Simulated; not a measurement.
# Ba2CaOsO6, r2SCAN: a self-consistent calculation at fixed positions

Program: an electronic-structure code (development build), plane waves with its own PAW datasets. The cell is strained, with displaced atoms. It was generated, and needn't be a real material.

## Input

Lengths are in Å, energies in eV and positions fractional. Keys for the starting density, mixing and convergence are left out.

```yaml
crystal:
  lattice:
    - [0.108533, 4.151412, 4.311824]
    - [4.357071, 0.075808, 4.344549]
    - [4.258453, 4.085519, 0.174426]
  atoms:
    - { symbol: Ba, position: [0.2481, 0.239933, 0.256871] }
    - { symbol: Ba, position: [0.739521, 0.752049, 0.750132] }
    - { symbol: Ca, position: [0.492606, 0.509885, 0.49504] }
    - { symbol: Os, position: [0.997785, 0.003968, 0.994235] }
    - { symbol: O, position: [0.763425, 0.232632, 0.23165] }
    - { symbol: O, position: [0.225396, 0.773658, 0.247408] }
    - { symbol: O, position: [0.240874, 0.758817, 0.774106] }
    - { symbol: O, position: [0.767304, 0.250363, 0.753516] }
    - { symbol: O, position: [0.233909, 0.233135, 0.763477] }
    - { symbol: O, position: [0.755531, 0.768123, 0.243005] }
kpoints:
  mp_grid: { grid: [4, 4, 4], shift: [0.0, 0.0, 0.0] }
magnetization:
  spin_polarized: false
scf:
  occupations: { method: fermi_dirac, width: 0.0113 }
  lower_state_search: "off"
hamiltonian:
  pseudopotentials: { kind: paw }
  xc: r2scan
basis:
  ecutwfc: 500
```

## Result

- Free energy: -28568.5507 eV per cell, -2856.8551 eV per atom (its zero depends on the PAW datasets)
- Energy extrapolated to zero smearing: -28568.5476 eV per cell
- Valence electrons: 82
- k-points at the start of the run: 36
- Spin: not polarised

Electrons near each atom are the smooth valence density's integral over a sphere (radii in Å: Ba 1.40, Ca 1.40, Os 1.40, O 0.95). The spheres may overlap, only waves up to 11 Å⁻¹ are summed, and the values aren't ionic charges.

| Atom | Electrons |
|---|---|
| Ba 1 | 7.35 |
| Ba 2 | 7.34 |
| Ca 3 | 8.95 |
| Os 4 | 15.37 |
| O 5 | 5.68 |
| O 6 | 5.72 |
| O 7 | 5.69 |
| O 8 | 5.72 |
| O 9 | 5.69 |
| O 10 | 5.68 |

Long-wave Fourier components of the smooth valence density, as the integral over the cell of the density times exp(-iG·r), in electrons:

| h k l | d, Å | Re | Im |
|---|---|---|---|
| 1 1 1 | 4.973 | 8.53 | 0.14 |
| 0 1 0 | 4.852 | 8.02 | 0.16 |
| 1 0 0 | 4.811 | 7.22 | -0.15 |
| 0 0 1 | 4.708 | 6.62 | 0.13 |
| 0 1 1 | 4.250 | 18.4 | -1.31 |
| 1 1 0 | 4.235 | 18.3 | -1.67 |
| 1 0 1 | 4.079 | 18.2 | 0.53 |
| 1 2 1 | 3.076 | 13.1 | -1.24 |
| 2 1 1 | 2.989 | 12.4 | 1.00 |
| 1 1 2 | 2.944 | 12.2 | 1.55 |
| 1 -1 0 | 2.941 | 12.1 | 0.86 |
| 1 0 -1 | 2.929 | 11.9 | 0.01 |
| 0 1 -1 | 2.889 | 11.6 | 0.16 |
| 2 2 1 | 2.606 | 2.59 | -0.10 |

This state isn't known to be the ground state.
